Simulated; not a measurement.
# S2LaNa, a composed functional: a self-consistent calculation at fixed positions

Program: an electronic-structure code (development build), plane waves with its own PAW datasets. The cell is a known structure type with other elements put in, then strained and with its atoms displaced. It was generated, and needn't be a real material.

## Input

Lengths are in Å, energies in eV and positions fractional. Keys for the starting density, mixing and convergence are left out.

```yaml
crystal:
  lattice:
    - [1.995271, 3.56177, -0.025026]
    - [-1.947317, 3.534083, -0.074348]
    - [0.067407, -2.462291, 6.684602]
  atoms:
    - { symbol: S, position: [0.332828, 0.232736, 0.794409] }
    - { symbol: S, position: [0.76542, 0.621283, 0.182325] }
    - { symbol: La, position: [0.07889, 0.927342, 0.992187] }
    - { symbol: Na, position: [0.412867, 0.5833, 0.49728] }
kpoints:
  mp_grid: { grid: [5, 5, 3], shift: [0.0, 0.0, 0.5] }
magnetization:
  spin_polarized: false
scf:
  occupations: { method: gaussian, width: 0.1343 }
  lower_state_search: "off"
hamiltonian:
  pseudopotentials: { kind: paw }
  xc: { exchange: r2scan, correlation: pbe }
basis:
  ecutwfc: 500
```

## Result

- Free energy: -9570.9930 eV per cell, -2392.7483 eV per atom (its zero depends on the PAW datasets)
- Energy extrapolated to zero smearing: -9570.9930 eV per cell
- Valence electrons: 32
- k-points at the start of the run: 38
- Spin: not polarised

Electrons near each atom are the smooth valence density's integral over a sphere (radii in Å: S 1.32, La 1.40, Na 1.40). The spheres may overlap, only waves up to 11 Å⁻¹ are summed, and the values aren't ionic charges.

| Atom | Electrons |
|---|---|
| S 1 | 5.62 |
| S 2 | 5.65 |
| La 3 | 8.54 |
| Na 4 | 8.22 |

Long-wave Fourier components of the smooth valence density, as its integral over the cell times exp(-iG·r), in electrons:

| h k l | d, Å | Re | Im |
|---|---|---|---|
| 0 0 1 | 6.648 | 4.04 | 0.56 |
| 1 1 -1 | 3.509 | -0.50 | -0.40 |
| 1 0 0 | 3.420 | -3.00 | -5.57 |
| 0 1 0 | 3.355 | -3.75 | 4.58 |
| 0 0 2 | 3.324 | 6.80 | -0.02 |
| 1 1 0 | 3.312 | 6.26 | -0.85 |
| 0 1 -1 | 3.275 | 4.35 | -4.08 |
| 1 0 -1 | 3.266 | 4.14 | 3.39 |
| 1 1 -2 | 2.930 | 15.8 | -0.57 |
| 1 0 1 | 2.857 | 13.0 | 0.92 |
| 0 1 1 | 2.777 | 11.7 | 0.36 |
| 0 1 -2 | 2.646 | -3.76 | 4.03 |
| 1 1 1 | 2.613 | -6.29 | -0.94 |
| 1 0 -2 | 2.606 | -4.64 | -3.98 |

This state isn't known to be the ground state.
